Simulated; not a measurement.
# Cs2Y2Cd2S6, r2SCAN: a self-consistent calculation at fixed positions

Program: an electronic-structure code (development build), plane waves with its own PAW datasets. The cell is a known structure type with other elements put in, then strained and with its atoms displaced. It was generated, and needn't be a real material.

## Input

Lengths are in Å, energies in eV and positions fractional. Keys for the starting density, mixing and convergence are left out.

```yaml
crystal:
  lattice:
    - [4.147518, -0.009251, 0.004186]
    - [2.091022, -7.743859, 0.014441]
    - [-0.010928, 0.017273, -10.823954]
  atoms:
    - { symbol: Cs, position: [0.765155, 0.497008, 0.744224] }
    - { symbol: Cs, position: [0.230017, 0.489715, 0.249413] }
    - { symbol: "Y", position: [0.996384, 0.994562, 0.980118] }
    - { symbol: "Y", position: [0.034898, 0.966465, 0.514364] }
    - { symbol: Cd, position: [0.509395, 0.083041, 0.752143] }
    - { symbol: Cd, position: [0.53298, 0.902962, 0.241646] }
    - { symbol: S, position: [0.394213, 0.212832, 0.959729] }
    - { symbol: S, position: [0.625459, 0.738592, 0.445016] }
    - { symbol: S, position: [0.625399, 0.762386, 0.046286] }
    - { symbol: S, position: [0.35104, 0.261445, 0.559936] }
    - { symbol: S, position: [0.065937, 0.885267, 0.739002] }
    - { symbol: S, position: [0.986143, 0.07847, 0.244079] }
kpoints:
  mp_grid: { grid: [5, 3, 2], shift: [0.0, 0.0, 0.5] }
magnetization:
  spin_polarized: false
scf:
  occupations: { method: fermi_dirac, width: 0.0139 }
  lower_state_search: "off"
hamiltonian:
  pseudopotentials: { kind: paw }
  xc: r2scan
basis:
  ecutwfc: 500
```

## Result

- Free energy: -41081.4780 eV per cell, -3423.4565 eV per atom (its zero depends on the PAW datasets)
- Energy extrapolated to zero smearing: -41081.4780 eV per cell
- Valence electrons: 116
- k-points at the start of the run: 15
- Spin: not polarised

Electrons near each atom are the smooth valence density's integral over a sphere (radii in Å: Cs 1.40, Y 1.40, Cd 1.40, S 1.32). The spheres may overlap, only waves up to 11 Å⁻¹ are summed, and the values aren't ionic charges.

| Atom | Electrons |
|---|---|
| Cs 1 | 6.69 |
| Cs 2 | 6.68 |
| Y 3 | 8.79 |
| Y 4 | 8.73 |
| Cd 5 | 18.90 |
| Cd 6 | 18.96 |
| S 7 | 5.40 |
| S 8 | 5.35 |
| S 9 | 5.40 |
| S 10 | 5.26 |
| S 11 | 5.50 |
| S 12 | 5.42 |

Long-wave Fourier components of the smooth valence density, as its integral over the cell times exp(-iG·r), in electrons:

| h k l | d, Å | Re | Im |
|---|---|---|---|
| 0 0 1 | 10.824 | 1.10 | 2.07 |
| 0 1 0 | 7.739 | 44.9 | 4.17 |
| 0 1 -1 | 6.305 | -15.8 | -3.47 |
| 0 1 1 | 6.286 | 22.8 | 0.82 |
| 0 0 2 | 5.412 | -24.7 | -2.89 |
| 0 1 -2 | 4.442 | -9.54 | 0.93 |
| 0 1 2 | 4.428 | -8.83 | -0.06 |
| 1 1 0 | 4.011 | -19.6 | 1.79 |
| 1 0 0 | 4.002 | -20.1 | 1.66 |
| 0 2 0 | 3.870 | 22.6 | 4.52 |
| 1 1 -1 | 3.764 | 9.79 | -2.49 |
| 1 1 1 | 3.757 | -13.1 | 3.70 |
| 1 0 -1 | 3.755 | -0.61 | 1.60 |
| 1 0 1 | 3.752 | -2.96 | 2.98 |

This state isn't known to be the ground state.
